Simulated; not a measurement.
# Pd4Cl8, PBE: a self-consistent calculation at fixed positions

Program: an electronic-structure code (development build), plane waves with its own PAW datasets. The cell is disordered. It was generated, and needn't be a real material.

## Input

Lengths are in Å, energies in eV and positions fractional. Keys for the starting density, mixing and convergence are left out.

```yaml
crystal:
  lattice:
    - [7.663975, -1.737059, -0.985998]
    - [-0.149469, 6.243878, -0.348688]
    - [-1.175329, -0.480258, 6.813888]
  atoms:
    - { symbol: Pd, position: [0.95402, 0.14185, 0.519368] }
    - { symbol: Pd, position: [0.367458, 0.088229, 0.601922] }
    - { symbol: Pd, position: [0.814191, 0.447189, 0.833459] }
    - { symbol: Pd, position: [0.802811, 0.576601, 0.37599] }
    - { symbol: Cl, position: [0.221047, 0.603367, 0.0853] }
    - { symbol: Cl, position: [0.545696, 0.648491, 0.9807] }
    - { symbol: Cl, position: [0.711391, 0.110817, 0.08494] }
    - { symbol: Cl, position: [0.185167, 0.6316, 0.676592] }
    - { symbol: Cl, position: [0.48936, 0.574129, 0.564933] }
    - { symbol: Cl, position: [0.553499, 0.892165, 0.33787] }
    - { symbol: Cl, position: [0.037201, 0.930944, 0.900638] }
    - { symbol: Cl, position: [0.38477, 0.229301, 0.045857] }
kpoints:
  mp_grid: { grid: [3, 3, 3], shift: [0.5, 0.0, 0.0] }
magnetization:
  spin_polarized: false
scf:
  occupations: { method: fermi_dirac }
  lower_state_search: "off"
hamiltonian:
  pseudopotentials: { kind: paw }
  xc: pbe
basis:
  ecutwfc: 420
```

## Result

- Free energy: -36518.2190 eV per cell, -3043.1849 eV per atom (its zero depends on the PAW datasets)
- Energy extrapolated to zero smearing: -36517.8146 eV per cell
- Valence electrons: 128
- k-points at the start of the run: 14
- Spin: not polarised

Electrons near each atom are the smooth valence density's integral over a sphere (radii in Å: Pd 1.40, Cl 1.28). The spheres may overlap, only waves up to 11 Å⁻¹ are summed, and the values aren't ionic charges.

| Atom | Electrons |
|---|---|
| Pd 1 | 16.73 |
| Pd 2 | 16.71 |
| Pd 3 | 16.70 |
| Pd 4 | 16.72 |
| Cl 5 | 5.98 |
| Cl 6 | 5.98 |
| Cl 7 | 5.98 |
| Cl 8 | 5.99 |
| Cl 9 | 5.98 |
| Cl 10 | 6.00 |
| Cl 11 | 5.97 |
| Cl 12 | 5.95 |

Long-wave Fourier components of the smooth valence density, as its integral over the cell times exp(-iG·r), in electrons:

| h k l | d, Å | Re | Im |
|---|---|---|---|
| 1 0 0 | 7.318 | 2.13 | 15.3 |
| 0 0 1 | 6.541 | -16.7 | 13.3 |
| 0 1 0 | 5.962 | -7.84 | -6.79 |
| 1 0 -1 | 5.864 | -15.6 | -5.70 |
| 1 -1 0 | 5.426 | -5.09 | -15.8 |
| 0 1 -1 | 4.913 | -22.1 | 6.10 |
| 1 -1 -1 | 4.286 | -17.5 | 4.65 |
| 1 0 1 | 4.264 | 4.12 | 4.77 |
| 1 1 0 | 4.095 | -4.23 | -26.1 |
| 1 1 -1 | 4.083 | -0.14 | 9.33 |
| 1 -1 1 | 4.074 | 3.52 | -5.34 |
| 0 1 1 | 4.030 | -1.76 | 5.32 |
| 2 0 -1 | 3.723 | -0.99 | -22.3 |
| 2 0 0 | 3.659 | -4.97 | 29.2 |

This state isn't known to be the ground state.
